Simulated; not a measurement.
# P10Gd2, r2SCAN: a self-consistent calculation at fixed positions

Program: an electronic-structure code (development build), plane waves with its own PAW datasets. The cell is disordered. It was generated, and needn't be a real material.

## Input

Lengths are in Å, energies in eV and positions fractional. Keys for the starting density, mixing and convergence are left out.

```yaml
crystal:
  lattice:
    - [7.538021, -0.485616, 0.089211]
    - [-0.628236, 6.490762, 1.306686]
    - [0.212443, 1.344721, 5.919633]
  atoms:
    - { symbol: P, position: [0.886969, 0.774226, 0.044157] }
    - { symbol: P, position: [0.309073, 0.365459, 0.854527] }
    - { symbol: P, position: [0.191325, 0.732163, 0.715116] }
    - { symbol: P, position: [0.449814, 0.69047, 0.971292] }
    - { symbol: P, position: [0.224249, 0.942444, 0.989321] }
    - { symbol: P, position: [0.96921, 0.191526, 0.926258] }
    - { symbol: P, position: [0.795934, 0.376824, 0.364779] }
    - { symbol: P, position: [0.694005, 0.030608, 0.754052] }
    - { symbol: P, position: [0.102142, 0.512729, 0.468795] }
    - { symbol: P, position: [0.864848, 0.561803, 0.775195] }
    - { symbol: Gd, position: [0.584419, 0.756412, 0.430863] }
    - { symbol: Gd, position: [0.37059, 0.221899, 0.410139] }
kpoints:
  mp_grid: { grid: [3, 3, 3], shift: [0.5, 0.5, 0.0] }
magnetization:
  spin_polarized: false
scf:
  occupations: { method: fermi_dirac, width: 0.1224 }
  lower_state_search: standard
hamiltonian:
  pseudopotentials: { kind: paw }
  xc: r2scan
basis:
  ecutwfc: 500
```

## Result

- Free energy: -26266.2365 eV per cell, -2188.8530 eV per atom (its zero depends on the PAW datasets)
- Energy extrapolated to zero smearing: -26266.0142 eV per cell
- Valence electrons: 86
- k-points at the start of the run: 14
- Spin: not polarised

Electrons near each atom are the smooth valence density's integral over a sphere (radii in Å: P 1.39, Gd 1.40). The spheres may overlap, only waves up to 11 Å⁻¹ are summed, and the values aren't ionic charges.

| Atom | Electrons |
|---|---|
| P 1 | 4.35 |
| P 2 | 4.37 |
| P 3 | 4.46 |
| P 4 | 4.36 |
| P 5 | 4.31 |
| P 6 | 4.26 |
| P 7 | 4.26 |
| P 8 | 4.30 |
| P 9 | 4.24 |
| P 10 | 4.26 |
| Gd 11 | 15.74 |
| Gd 12 | 15.74 |

Long-wave Fourier components of the smooth valence density, as its integral over the cell times exp(-iG·r), in electrons:

| h k l | d, Å | Re | Im |
|---|---|---|---|
| 1 0 0 | 7.422 | -15.0 | -4.62 |
| 0 1 0 | 5.980 | -1.99 | 4.63 |
| 0 0 1 | 5.525 | -15.8 | -2.23 |
| 0 1 1 | 5.297 | 0.80 | 2.49 |
| 1 -1 0 | 5.140 | 9.09 | 2.53 |
| 1 0 1 | 4.673 | 17.8 | 9.84 |
| 1 -1 -1 | 4.444 | -0.03 | 7.11 |
| 1 1 0 | 4.288 | -17.5 | -3.82 |
| 1 0 -1 | 4.225 | 16.9 | -9.91 |
| 1 1 1 | 4.191 | 13.2 | 8.47 |
| 2 0 0 | 3.711 | 0.13 | 5.53 |
| 2 -1 0 | 3.449 | -23.1 | -8.73 |
| 0 1 -1 | 3.414 | 4.75 | 2.03 |
| 1 -1 1 | 3.323 | -7.20 | -7.54 |

This state isn't known to be the ground state.
